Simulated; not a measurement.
# Bi2Te2S, r2SCAN: a self-consistent calculation at fixed positions

Program: an electronic-structure code (development build), plane waves with its own PAW datasets. The cell is a slab in vacuum. It was generated, and needn't be a real material.

## Input

Lengths are in Å, energies in eV and positions fractional. Keys for the starting density, mixing and convergence are left out.

```yaml
crystal:
  lattice:
    - [4.454282, 0.0, 0.0]
    - [-0.024316, -10.68947, 0.0]
    - [0.0, 0.0, 19.90296832]
  atoms:
    - { symbol: Bi, position: [0.528502, 0.180694, 0.42707198] }
    - { symbol: Bi, position: [0.071688, 0.875666, 0.53007608] }
    - { symbol: Te, position: [0.055882, 0.393797, 0.46354244] }
    - { symbol: Te, position: [0.560232, 0.681237, 0.49158231] }
    - { symbol: S, position: [0.558713, 0.075022, 0.57292803] }
kpoints:
  mp_grid: { grid: [4, 2, 1], shift: [0.5, 0.0, 0.0] }
magnetization:
  spin_polarized: false
scf:
  occupations: { method: fermi_dirac }
  lower_state_search: "off"
hamiltonian:
  pseudopotentials: { kind: paw }
  xc: r2scan
efield:
  axis: 3
  dipole_correction: true
  amplitude: -0.037
basis:
  ecutwfc: 500
```

## Result

- Free energy: -39714.8448 eV per cell, -7942.9690 eV per atom (its zero depends on the PAW datasets)
- Energy extrapolated to zero smearing: -39714.7794 eV per cell
- Valence electrons: 68
- k-points at the start of the run: 4
- Spin: not polarised

Electrons near each atom are the smooth valence density's integral over a sphere (radii in Å: Bi 1.40, Te 1.40, S 1.32). The spheres may overlap, only waves up to 11 Å⁻¹ are summed, and the values aren't ionic charges.

| Atom | Electrons |
|---|---|
| Bi 1 | 12.55 |
| Bi 2 | 12.52 |
| Te 3 | 13.86 |
| Te 4 | 13.95 |
| S 5 | 4.94 |

Long-wave Fourier components of the smooth valence density, as its integral over the cell times exp(-iG·r), in electrons:

| h k l | d, Å | Re | Im |
|---|---|---|---|
| 0 0 1 | 19.903 | -64.0 | -5.46 |
| 0 1 0 | 10.690 | 2.49 | -1.06 |
| 0 0 2 | 9.951 | 53.4 | 9.64 |
| 0 1 1 | 9.417 | -8.94 | 3.98 |
| 0 1 -1 | 9.417 | 6.02 | -5.13 |
| 0 1 2 | 7.284 | 12.1 | -3.65 |
| 0 1 -2 | 7.284 | -14.5 | 13.4 |
| 0 0 3 | 6.634 | -39.0 | -11.7 |
| 0 1 3 | 5.637 | -11.9 | 1.20 |
| 0 1 -3 | 5.637 | 20.9 | -21.7 |
| 0 2 0 | 5.345 | -10.3 | 1.76 |
| 0 2 1 | 5.162 | 7.79 | 1.74 |
| 0 2 -1 | 5.162 | 11.8 | -6.77 |
| 0 0 4 | 4.976 | 24.5 | 11.6 |

This state isn't known to be the ground state.
